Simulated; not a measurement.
# K2Bi2O4, a composed functional: a self-consistent calculation at fixed positions

Program: an electronic-structure code (development build), plane waves with its own PAW datasets. The cell is a known structure type with other elements put in, then strained and with its atoms displaced. It was generated, and needn't be a real material.

## Input

Lengths are in Å, energies in eV and positions fractional. Keys for the starting density, mixing and convergence are left out.

```yaml
crystal:
  lattice:
    - [4.718442, -0.013784, 0.070169]
    - [2.377752, -6.481602, 0.028132]
    - [-0.087029, -0.006415, -5.893229]
  atoms:
    - { symbol: K, position: [0.289918, 0.400695, 0.750005] }
    - { symbol: K, position: [0.703532, 0.594437, 0.247731] }
    - { symbol: Bi, position: [0.996299, 0.011659, 0.728315] }
    - { symbol: Bi, position: [0.00232, 0.995134, 0.251366] }
    - { symbol: O, position: [0.103192, 0.800598, 0.004968] }
    - { symbol: O, position: [0.903659, 0.211893, 0.500899] }
    - { symbol: O, position: [0.883954, 0.212668, 0.997105] }
    - { symbol: O, position: [0.113241, 0.788093, 0.49179] }
kpoints:
  mp_grid: { grid: [4, 3, 3], shift: [0.0, 0.5, 0.0] }
magnetization:
  spin_polarized: false
scf:
  occupations: { method: fermi_dirac, width: 0.022 }
  lower_state_search: "off"
hamiltonian:
  pseudopotentials: { kind: paw }
  xc:
    exchange: { pbe: { weight: 1.0, kappa: 1.018, mu: 0.2069 } }
    correlation: lyp
basis:
  ecutwfc: 420
```

## Result

- Free energy: -30067.8549 eV per cell, -3758.4819 eV per atom (its zero depends on the PAW datasets)
- Energy extrapolated to zero smearing: -30067.8531 eV per cell
- Valence electrons: 72
- k-points at the start of the run: 19
- Spin: not polarised

Electrons near each atom are the smooth valence density's integral over a sphere (radii in Å: K 1.40, Bi 1.40, O 0.95). The spheres may overlap, only waves up to 11 Å⁻¹ are summed, and the values aren't ionic charges.

| Atom | Electrons |
|---|---|
| K 1 | 7.82 |
| K 2 | 7.83 |
| Bi 3 | 13.55 |
| Bi 4 | 13.57 |
| O 5 | 5.76 |
| O 6 | 5.86 |
| O 7 | 5.73 |
| O 8 | 5.81 |

Long-wave Fourier components of the smooth valence density, as the integral over the cell of the density times exp(-iG·r), in electrons:

| h k l | d, Å | Re | Im |
|---|---|---|---|
| 0 1 0 | 6.475 | 18.6 | -0.85 |
| 0 0 1 | 5.891 | -1.62 | -0.44 |
| 1 1 0 | 4.440 | 34.2 | -0.96 |
| 1 0 0 | 4.424 | 34.6 | -0.07 |
| 0 1 1 | 4.362 | 7.87 | -0.04 |
| 0 1 -1 | 4.353 | -10.3 | 0.08 |
| 1 1 -1 | 3.593 | 9.17 | 1.11 |
| 1 0 -1 | 3.587 | -12.1 | 0.86 |
| 1 1 1 | 3.501 | -10.8 | -0.33 |
| 1 0 1 | 3.490 | 8.86 | 0.70 |
| 0 2 0 | 3.237 | 3.98 | 0.07 |
| 1 2 0 | 3.194 | 18.0 | 0.19 |
| 1 -1 0 | 3.175 | 16.9 | 0.39 |
| 0 0 2 | 2.946 | -7.11 | -1.75 |

This state isn't known to be the ground state.
